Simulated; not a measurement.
# Br2Tl4Zr2As8, PBE: a self-consistent calculation at fixed positions

Program: an electronic-structure code (development build), plane waves with its own PAW datasets. The cell is a known structure type with other elements put in, then strained and with its atoms displaced. It was generated, and needn't be a real material.

## Input

Lengths are in Å, energies in eV and positions fractional. Keys for the starting density, mixing and convergence are left out.

```yaml
crystal:
  lattice:
    - [0.190947, 7.75294, -0.024036]
    - [7.681467, -3.697212, 0.222053]
    - [2.060055, 0.070343, -6.540641]
  atoms:
    - { symbol: Br, position: [0.621848, 0.993555, 0.7547] }
    - { symbol: Br, position: [0.377358, 0.994021, 0.239786] }
    - { symbol: Tl, position: [0.628443, 0.479605, 0.782854] }
    - { symbol: Tl, position: [0.132755, 0.51643, 0.749195] }
    - { symbol: Tl, position: [0.394239, 0.504116, 0.227935] }
    - { symbol: Tl, position: [0.847391, 0.463164, 0.263509] }
    - { symbol: Zr, position: [0.102626, 0.999416, 0.731573] }
    - { symbol: Zr, position: [0.85945, 0.992765, 0.259924] }
    - { symbol: As, position: [0.218393, 0.209604, 0.008324] }
    - { symbol: As, position: [0.000568, 0.800671, 0.493806] }
    - { symbol: As, position: [0.783533, 0.818036, 0.988124] }
    - { symbol: As, position: [0.012481, 0.201547, 0.485394] }
    - { symbol: As, position: [0.478379, 0.221871, 0.50923] }
    - { symbol: As, position: [0.23451, 0.781277, 0.941631] }
    - { symbol: As, position: [0.541479, 0.776589, 0.456007] }
    - { symbol: As, position: [0.754608, 0.212826, 0.040886] }
kpoints:
  mp_grid: { grid: [3, 3, 3], shift: [0.5, 0.0, 0.0] }
magnetization:
  spin_polarized: false
scf:
  occupations: { method: fermi_dirac }
  lower_state_search: "off"
hamiltonian:
  pseudopotentials: { kind: paw }
  xc: pbe
basis:
  ecutwfc: 420
```

## Result

- Free energy: -98557.0019 eV per cell, -6159.8126 eV per atom (its zero depends on the PAW datasets)
- Energy extrapolated to zero smearing: -98556.8374 eV per cell
- Valence electrons: 210
- k-points at the start of the run: 14
- Spin: not polarised

Electrons near each atom are the smooth valence density's integral over a sphere (radii in Å: Br 1.40, Tl 1.40, Zr 1.40, As 1.40). The spheres may overlap, only waves up to 11 Å⁻¹ are summed, and the values aren't ionic charges.

| Atom | Electrons |
|---|---|
| Br 1 | 5.99 |
| Br 2 | 5.97 |
| Tl 3 | 11.21 |
| Tl 4 | 11.23 |
| Tl 5 | 11.22 |
| Tl 6 | 11.23 |
| Zr 7 | 10.25 |
| Zr 8 | 10.35 |
| As 9 | 13.87 |
| As 10 | 14.04 |
| As 11 | 14.06 |
| As 12 | 14.14 |
| As 13 | 13.82 |
| As 14 | 13.87 |
| As 15 | 13.93 |
| As 16 | 13.97 |

Long-wave Fourier components of the smooth valence density, as its integral over the cell times exp(-iG·r), in electrons:

| h k l | d, Å | Re | Im |
|---|---|---|---|
| 0 1 0 | 7.475 | 15.8 | -2.36 |
| 1 0 0 | 7.004 | 11.6 | 4.41 |
| 1 -1 0 | 6.759 | 16.0 | 1.30 |
| 0 0 1 | 6.594 | 0.72 | -3.13 |
| 0 1 1 | 5.795 | -9.67 | -1.41 |
| 1 0 1 | 5.163 | 16.2 | 4.97 |
| 1 -1 -1 | 5.023 | -18.9 | 4.88 |
| 1 0 -1 | 4.506 | -13.1 | -4.48 |
| 1 -1 1 | 4.466 | 6.40 | 0.07 |
| 0 1 -1 | 4.385 | 4.77 | 0.00 |
| 1 1 0 | 4.277 | 11.9 | 3.34 |
| 1 -2 0 | 4.110 | 14.0 | 2.92 |
| 1 1 1 | 4.059 | 1.93 | 3.69 |
| 1 -2 -1 | 3.898 | -4.26 | 1.91 |

This state isn't known to be the ground state.
